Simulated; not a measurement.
# Na2S4Cr2, r2SCAN +U: a self-consistent calculation at fixed positions

Program: an electronic-structure code (development build), plane waves with its own PAW datasets. The cell matches entry 1538537 of the Crystallography Open Database, at 1.042 times its volume per atom.

## Input

Lengths are in Å, energies in eV and positions fractional. Keys for the starting density, mixing and convergence are left out.

```yaml
crystal:
  lattice:
    - [0.0, 2.06831931, 13.17138936]
    - [-1.79121342, -1.03415965, 13.17138936]
    - [1.79121342, -1.03415965, 13.17138936]
  atoms:
    - { symbol: Na, position: [0.25, 0.25, 0.25] }
    - { symbol: Na, position: [0.75, 0.75, 0.75] }
    - { symbol: S, position: [0.1315, 0.1315, 0.1315] }
    - { symbol: S, position: [0.6315, 0.6315, 0.6315] }
    - { symbol: S, position: [0.3685, 0.3685, 0.3685] }
    - { symbol: S, position: [0.8685, 0.8685, 0.8685] }
    - { symbol: Cr, position: [0.0, 0.0, 0.0] }
    - { symbol: Cr, position: [0.5, 0.5, 0.5] }
kpoints:
  mp_grid: { grid: [6, 6, 6], shift: [0.0, 0.0, 0.0] }
magnetization:
  spin_polarized: true
scf:
  occupations: { method: fermi_dirac }
hamiltonian:
  pseudopotentials: { kind: paw }
  xc: r2scan
  hubbard:
    projectors: all-electron-ortho-atomic
    sites: [{ species: Cr, l: d, u_eff: 3.14 }]
basis:
  ecutwfc: 500
```

## Result

- Free energy: -13372.5383 eV per cell, -1671.5673 eV per atom (its zero depends on the PAW datasets)
- Energy extrapolated to zero smearing: -13372.5381 eV per cell
- Valence electrons: 70
- k-points at the start of the run: 32
- Spin: collinear
- Total spin moment of the cell: about 6.0 μB

Electrons near each atom are the smooth valence density's integral over a sphere (radii in Å: Na 1.40, S 1.32, Cr 1.40). The spheres may overlap, only waves up to 11 Å⁻¹ are summed, and the values aren't ionic charges. The spin moments are the program's own, from other spheres that don't overlap.

| Atom | Electrons | Spin moment, μB |
|---|---|---|
| Na 1 | 8.32 | -0.01 |
| Na 2 | 8.32 | -0.01 |
| S 3 | 5.42 | -0.17 |
| S 4 | 5.42 | -0.17 |
| S 5 | 5.42 | -0.17 |
| S 6 | 5.42 | -0.17 |
| Cr 7 | 13.09 | 3.11 |
| Cr 8 | 13.09 | 3.11 |

Long-wave Fourier components of the smooth valence density, as its integral over the cell times exp(-iG·r), in electrons:

| h k l | d, Å | Re | Im |
|---|---|---|---|
| 2 2 2 | 6.586 | 13.7 | 0.00 |
| 4 4 4 | 3.293 | 22.5 | 0.00 |
| 0 1 1 | 3.065 | 4.52 | 0.00 |
| 1 0 1 | 3.065 | 4.52 | 0.00 |
| 1 1 0 | 3.065 | 4.52 | 0.00 |
| 1 2 1 | 2.960 | 21.4 | 0.00 |
| 1 1 2 | 2.960 | 21.4 | 0.00 |
| 2 1 1 | 2.960 | 21.4 | 0.00 |
| 2 3 3 | 2.627 | 37.2 | 0.00 |
| 3 3 2 | 2.627 | 37.2 | 0.00 |
| 3 2 3 | 2.627 | 37.2 | 0.00 |
| 3 4 3 | 2.440 | 1.21 | 0.00 |
| 3 3 4 | 2.440 | 1.21 | 0.00 |
| 4 3 3 | 2.440 | 1.21 | 0.00 |

This state isn't known to be the ground state.
